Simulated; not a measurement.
# Si2Co2Lu, PBE: a self-consistent calculation at fixed positions

Program: an electronic-structure code (development build), plane waves with its own PAW datasets. The cell is a known structure type with other elements put in, then strained and with its atoms displaced. It was generated, and needn't be a real material.

## Input

Lengths are in Å, energies in eV and positions fractional. Keys for the starting density, mixing and convergence are left out.

```yaml
crystal:
  lattice:
    - [0.022654, 4.027183, 0.104857]
    - [3.951993, 0.022654, -0.090294]
    - [2.097099, 1.897439, -4.995869]
  atoms:
    - { symbol: Si, position: [0.372367, 0.387619, 0.254845] }
    - { symbol: Si, position: [0.604611, 0.5922, 0.773429] }
    - { symbol: Co, position: [0.74676, 0.279471, 0.492422] }
    - { symbol: Co, position: [0.244016, 0.711654, 0.511416] }
    - { symbol: Lu, position: [0.015159, 0.010501, 0.981641] }
kpoints:
  mp_grid: { grid: [5, 5, 4], shift: [0.5, 0.0, 0.5] }
magnetization:
  spin_polarized: false
scf:
  occupations: { method: fermi_dirac }
  lower_state_search: "off"
hamiltonian:
  pseudopotentials: { kind: paw }
  xc: pbe
basis:
  ecutwfc: 420
```

## Result

- Free energy: -26259.5727 eV per cell, -5251.9145 eV per atom (its zero depends on the PAW datasets)
- Energy extrapolated to zero smearing: -26259.5145 eV per cell
- Valence electrons: 67
- k-points at the start of the run: 50
- Spin: not polarised

Electrons near each atom are the smooth valence density's integral over a sphere (radii in Å: Si 1.40, Co 1.39, Lu 1.40). The spheres may overlap, only waves up to 11 Å⁻¹ are summed, and the values aren't ionic charges.

| Atom | Electrons |
|---|---|
| Si 1 | 3.72 |
| Si 2 | 3.65 |
| Co 3 | 16.85 |
| Co 4 | 16.86 |
| Lu 5 | 22.81 |

Long-wave Fourier components of the smooth valence density, as its integral over the cell times exp(-iG·r), in electrons:

| h k l | d, Å | Re | Im |
|---|---|---|---|
| 0 0 1 | 4.994 | -8.77 | 2.79 |
| 1 0 0 | 3.801 | 16.8 | -2.04 |
| 0 1 1 | 3.730 | 21.2 | 1.07 |
| 1 0 1 | 3.666 | 18.0 | 0.44 |
| 0 1 0 | 3.617 | 10.3 | -1.59 |
| 1 1 1 | 2.837 | -5.82 | -1.77 |
| 1 -1 0 | 2.800 | -5.67 | -0.48 |
| 1 0 -1 | 2.633 | 14.7 | -3.24 |
| 0 1 2 | 2.604 | 14.2 | 2.45 |
| 1 -1 -1 | 2.517 | 37.6 | -1.92 |
| 1 0 2 | 2.502 | 13.2 | 1.96 |
| 0 0 2 | 2.497 | 36.1 | 3.15 |
| 0 1 -1 | 2.491 | 21.5 | -2.40 |
| 1 1 0 | 2.471 | 37.0 | -1.13 |

This state isn't known to be the ground state.
